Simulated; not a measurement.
# Ni5Er, r2SCAN +U: a self-consistent calculation at fixed positions

Program: an electronic-structure code (development build), plane waves with its own PAW datasets. The cell matches entry 1524133 of the Crystallography Open Database, at 1.041 times its volume per atom.

## Input

Lengths are in Å, energies in eV and positions fractional. Keys for the starting density, mixing and convergence are left out.

```yaml
crystal:
  lattice:
    - [4.92012106, 0.0, 0.0]
    - [-2.46006053, 4.26095256, 0.0]
    - [0.0, 0.0, 4.01799751]
  atoms:
    - { symbol: Ni, position: [0.3333, 0.6667, 0.0] }
    - { symbol: Ni, position: [0.6666, 0.3333, 0.0] }
    - { symbol: Er, position: [0.0, 0.0, 0.0] }
    - { symbol: Ni, position: [0.5, 0.0, 0.5] }
    - { symbol: Ni, position: [0.5, 0.5, 0.5] }
    - { symbol: Ni, position: [0.0, 0.5, 0.5] }
kpoints:
  mp_grid: { grid: [4, 4, 5], shift: [0.0, 0.0, 0.5] }
magnetization:
  spin_polarized: true
scf:
  occupations: { method: fermi_dirac }
hamiltonian:
  pseudopotentials: { kind: paw }
  xc: r2scan
  hubbard:
    projectors: all-electron-ortho-atomic
    sites:
      - { species: Er, l: f, u_eff: 3.42 }
      - { species: Ni, l: d, u_eff: 4.63 }
basis:
  ecutwfc: 500
```

## Result

- Free energy: -41318.6517 eV per cell, -6886.4419 eV per atom (its zero depends on the PAW datasets)
- Energy extrapolated to zero smearing: -41318.6056 eV per cell
- Valence electrons: 112
- k-points at the start of the run: 42 (the crystal's symmetry wasn't imposed)
- Spin: collinear
- Total spin moment of the cell: about 0.6 μB

Electrons near each atom are the smooth valence density's integral over a sphere (radii in Å: Ni 1.38, Er 1.40). The spheres may overlap, only waves up to 11 Å⁻¹ are summed, and the values aren't ionic charges. The spin moments are the program's own, from other spheres that don't overlap.

| Atom | Electrons | Spin moment, μB |
|---|---|---|
| Ni 1 | 17.86 | 0.87 |
| Ni 2 | 17.86 | 0.87 |
| Er 3 | 19.81 | -3.21 |
| Ni 4 | 17.82 | 0.93 |
| Ni 5 | 17.85 | 0.91 |
| Ni 6 | 17.82 | 0.93 |

Long-wave Fourier components of the smooth valence density, as its integral over the cell times exp(-iG·r), in electrons:

| h k l | d, Å | Re | Im |
|---|---|---|---|
| 0 1 0 | 4.261 | -13.8 | 0.00 |
| 1 0 0 | 4.261 | -13.8 | 0.00 |
| 1 -1 0 | 4.261 | -13.8 | 0.00 |
| 0 0 1 | 4.018 | 1.65 | 0.00 |
| 0 1 1 | 2.923 | 14.1 | 0.00 |
| 0 1 -1 | 2.923 | 14.1 | 0.00 |
| 1 0 1 | 2.923 | 14.1 | 0.00 |
| 1 0 -1 | 2.923 | 14.0 | 0.00 |
| 1 -1 1 | 2.923 | 14.0 | 0.00 |
| 1 -1 -1 | 2.923 | 14.0 | 0.00 |
| 1 1 0 | 2.460 | 24.4 | 0.01 |
| 1 -2 0 | 2.460 | 24.5 | 0.01 |
| 2 -1 0 | 2.460 | 24.5 | 0.02 |
| 0 2 0 | 2.131 | 32.8 | 0.00 |

This state isn't known to be the ground state. An open f shell has many self-consistent states, and a run often ends in a higher one.
